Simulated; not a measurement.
# BiAgCs2Br6, Hartree-Fock: a self-consistent calculation at fixed positions

Program: an electronic-structure code (development build), plane waves with its own PAW datasets. The cell is strained, with displaced atoms. It was generated, and needn't be a real material.

## Input

Lengths are in Å, energies in eV and positions fractional. Keys for the starting density, mixing and convergence are left out.

```yaml
crystal:
  lattice:
    - [0.007846, 5.770554, 5.737049]
    - [5.748487, -0.018348, 5.763243]
    - [5.66792, 5.71618, 0.06222]
  atoms:
    - { symbol: Bi, position: [0.985481, 0.023926, 0.000497] }
    - { symbol: Ag, position: [0.516828, 0.496325, 0.494518] }
    - { symbol: Cs, position: [0.249575, 0.268771, 0.261012] }
    - { symbol: Cs, position: [0.74686, 0.744696, 0.770274] }
    - { symbol: Br, position: [0.261501, 0.750363, 0.247227] }
    - { symbol: Br, position: [0.264202, 0.744727, 0.727602] }
    - { symbol: Br, position: [0.747171, 0.254427, 0.745889] }
    - { symbol: Br, position: [0.737264, 0.246444, 0.268224] }
    - { symbol: Br, position: [0.237534, 0.261269, 0.762329] }
    - { symbol: Br, position: [0.739474, 0.746066, 0.25584] }
kpoints:
  mp_grid: { grid: [2, 2, 2], shift: [0, 0, 0] }
magnetization:
  spin_polarized: false
scf:
  occupations: { method: fermi_dirac, width: 0.0142 }
hamiltonian:
  pseudopotentials: { kind: paw }
  xc: hf
basis:
  ecutwfc: 420
```

## Result

The hybrid ran on the mesh above. Its free energy and density were then corrected to a 3×3×3 mesh, by adding the change that a PBE run showed between the two meshes.

- Free energy: -47481.6908 eV per cell, -4748.1691 eV per atom (its zero depends on the PAW datasets)
- Valence electrons: 94
- k-points at the start of the run: 8
- Spin: not polarised

Electrons near each atom are the smooth valence density's integral over a sphere (radii in Å: Bi 1.40, Ag 1.40, Cs 1.40, Br 1.40). The spheres may overlap, only waves up to 11 Å⁻¹ are summed, and the values aren't ionic charges.

| Atom | Electrons |
|---|---|
| Bi 1 | 12.32 |
| Ag 2 | 17.94 |
| Cs 3 | 6.65 |
| Cs 4 | 6.65 |
| Br 5 | 6.13 |
| Br 6 | 6.14 |
| Br 7 | 6.16 |
| Br 8 | 6.16 |
| Br 9 | 6.14 |
| Br 10 | 6.16 |

Long-wave Fourier components of the smooth valence density, as its integral over the cell times exp(-iG·r), in electrons:

| h k l | d, Å | Re | Im |
|---|---|---|---|
| 0 1 0 | 6.659 | -6.68 | -1.99 |
| 1 1 1 | 6.631 | -5.74 | 0.05 |
| 1 0 0 | 6.618 | -6.27 | 2.86 |
| 0 0 1 | 6.535 | -5.65 | -0.71 |
| 1 0 1 | 5.752 | 27.1 | 1.28 |
| 1 1 0 | 5.718 | 27.0 | -2.46 |
| 0 1 1 | 5.703 | 27.1 | -0.36 |
| 1 -1 0 | 4.076 | 24.9 | 2.19 |
| 1 2 1 | 4.070 | 25.0 | -4.69 |
| 2 1 1 | 4.069 | 25.1 | -3.00 |
| 0 1 -1 | 4.042 | 25.1 | -0.95 |
| 1 1 2 | 4.024 | 25.0 | -3.96 |
| 1 0 -1 | 4.007 | 25.2 | -1.55 |
| 2 0 1 | 3.477 | -4.76 | 4.03 |

This state isn't known to be the ground state.
